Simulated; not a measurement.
# Au2Tl2Cl8, r2SCAN: a self-consistent calculation at fixed positions

Program: an electronic-structure code (development build), plane waves with its own PAW datasets. The cell is strained, with displaced atoms. It was generated, and needn't be a real material.

## Input

Lengths are in Å, energies in eV and positions fractional. Keys for the starting density, mixing and convergence are left out.

```yaml
crystal:
  lattice:
    - [0.109148, 5.764825, -0.102062]
    - [6.100165, -2.767193, -0.303213]
    - [2.574915, 0.203857, -8.906973]
  atoms:
    - { symbol: Au, position: [0.012373, 0.498413, 0.513875] }
    - { symbol: Au, position: [0.510942, 0.516025, 0.998072] }
    - { symbol: Tl, position: [0.224907, 0.005227, 0.75052] }
    - { symbol: Tl, position: [0.796398, 0.005194, 0.259834] }
    - { symbol: Cl, position: [0.81343, 0.134471, 0.545721] }
    - { symbol: Cl, position: [0.662573, 0.878956, 0.927089] }
    - { symbol: Cl, position: [0.165616, 0.860508, 0.450029] }
    - { symbol: Cl, position: [0.326934, 0.120214, 0.073842] }
    - { symbol: Cl, position: [0.718016, 0.490127, 0.656374] }
    - { symbol: Cl, position: [0.194685, 0.493162, 0.84271] }
    - { symbol: Cl, position: [0.301475, 0.485968, 0.355449] }
    - { symbol: Cl, position: [0.792345, 0.528191, 0.14976] }
kpoints:
  mp_grid: { grid: [4, 3, 2], shift: [0.5, 0.0, 0.5] }
magnetization:
  spin_polarized: false
scf:
  occupations: { method: fermi_dirac }
  lower_state_search: "off"
hamiltonian:
  pseudopotentials: { kind: paw }
  xc: r2scan
total_charge: -1
basis:
  ecutwfc: 500
```

## Result

- Free energy: -57913.0146 eV per cell, -4826.0845 eV per atom (its zero depends on the PAW datasets)
- Energy extrapolated to zero smearing: -57912.9208 eV per cell
- Valence electrons: 121
- k-points at the start of the run: 12
- Spin: not polarised

Electrons near each atom are the smooth valence density's integral over a sphere (radii in Å: Au 1.40, Tl 1.40, Cl 1.28). The spheres may overlap, only waves up to 11 Å⁻¹ are summed, and the values aren't ionic charges.

| Atom | Electrons |
|---|---|
| Au 1 | 18.68 |
| Au 2 | 18.34 |
| Tl 3 | 11.14 |
| Tl 4 | 11.15 |
| Cl 5 | 6.42 |
| Cl 6 | 6.47 |
| Cl 7 | 6.48 |
| Cl 8 | 6.31 |
| Cl 9 | 6.52 |
| Cl 10 | 6.27 |
| Cl 11 | 6.36 |
| Cl 12 | 6.38 |

Long-wave Fourier components of the smooth valence density, as its integral over the cell times exp(-iG·r), in electrons:

| h k l | d, Å | Re | Im |
|---|---|---|---|
| 0 0 1 | 8.741 | -1.47 | 2.03 |
| 0 1 0 | 5.813 | -18.6 | 0.83 |
| 0 1 1 | 5.809 | -0.10 | 0.59 |
| 1 0 0 | 5.213 | 4.39 | 0.00 |
| 1 -1 0 | 5.109 | 3.76 | 0.96 |
| 1 0 1 | 4.878 | -24.5 | 2.01 |
| 1 -1 -1 | 4.653 | 22.5 | 2.38 |
| 0 0 2 | 4.370 | 18.5 | -0.74 |
| 0 1 -1 | 4.236 | -0.05 | 4.34 |
| 0 1 2 | 4.232 | -39.2 | 5.14 |
| 1 -1 1 | 4.203 | 42.0 | -5.28 |
| 1 0 -1 | 4.162 | -45.4 | 1.18 |
| 1 0 2 | 3.690 | 9.64 | -2.24 |
| 1 -1 -2 | 3.530 | 13.6 | -0.95 |

This state isn't known to be the ground state.
